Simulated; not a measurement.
# ON2, r2SCAN: a self-consistent calculation at fixed positions

Program: an electronic-structure code (development build), plane waves with its own PAW datasets. The cell is a crystal's, with a point defect. It was generated, and needn't be a real material.

## Input

Lengths are in Å, energies in eV and positions fractional. Keys for the starting density, mixing and convergence are left out.

```yaml
crystal:
  lattice:
    - [-0.029085, 2.799686, 2.875585]
    - [2.806056, -0.05785, 2.90435]
    - [2.891036, 2.913431, -0.14283]
  atoms:
    - { symbol: O, position: [0.553529, 0.618332, 0.434564] }
    - { symbol: "N", position: [0.233291, 0.232257, 0.206718] }
    - { symbol: "N", position: [0.715223, 0.829863, 0.676077] }
kpoints:
  mp_grid: { grid: [5, 5, 5], shift: [0.5, 0.0, 0.0] }
magnetization:
  spin_polarized: false
scf:
  occupations: { method: fermi_dirac }
  lower_state_search: "off"
hamiltonian:
  pseudopotentials: { kind: paw }
  xc: r2scan
basis:
  ecutwfc: 500
```

## Result

- Free energy: -1321.7307 eV per cell, -440.5769 eV per atom (its zero depends on the PAW datasets)
- Energy extrapolated to zero smearing: -1321.6699 eV per cell
- Valence electrons: 16
- k-points at the start of the run: 63
- Spin: not polarised

Electrons near each atom are the smooth valence density's integral over a sphere (radii in Å: O 0.95, N 1.02). The spheres may overlap, only waves up to 11 Å⁻¹ are summed, and the values aren't ionic charges.

| Atom | Electrons |
|---|---|
| O 1 | 5.13 |
| N 2 | 3.94 |
| N 3 | 3.95 |

Long-wave Fourier components of the smooth valence density, as the integral over the cell of the density times exp(-iG·r), in electrons:

| h k l | d, Å | Re | Im |
|---|---|---|---|
| 0 0 1 | 3.481 | -4.84 | -2.07 |
| 0 1 0 | 3.348 | -1.37 | 2.62 |
| 1 0 0 | 3.306 | -4.61 | 1.38 |
| 1 1 1 | 3.264 | -4.47 | 2.36 |
| 1 1 0 | 2.956 | -3.84 | -3.48 |
| 1 0 1 | 2.881 | -0.93 | -2.65 |
| 0 1 1 | 2.861 | -1.75 | -2.32 |
| 0 1 -1 | 2.126 | 4.39 | -4.76 |
| 1 0 -1 | 2.096 | 5.98 | -2.81 |
| 1 1 2 | 2.049 | 5.78 | 1.68 |
| 1 2 1 | 2.018 | 3.73 | -2.48 |
| 1 -1 0 | 2.013 | 5.93 | 2.30 |
| 2 1 1 | 2.006 | 4.76 | -0.71 |
| 1 1 -1 | 1.825 | 0.71 | 2.00 |

This state isn't known to be the ground state.
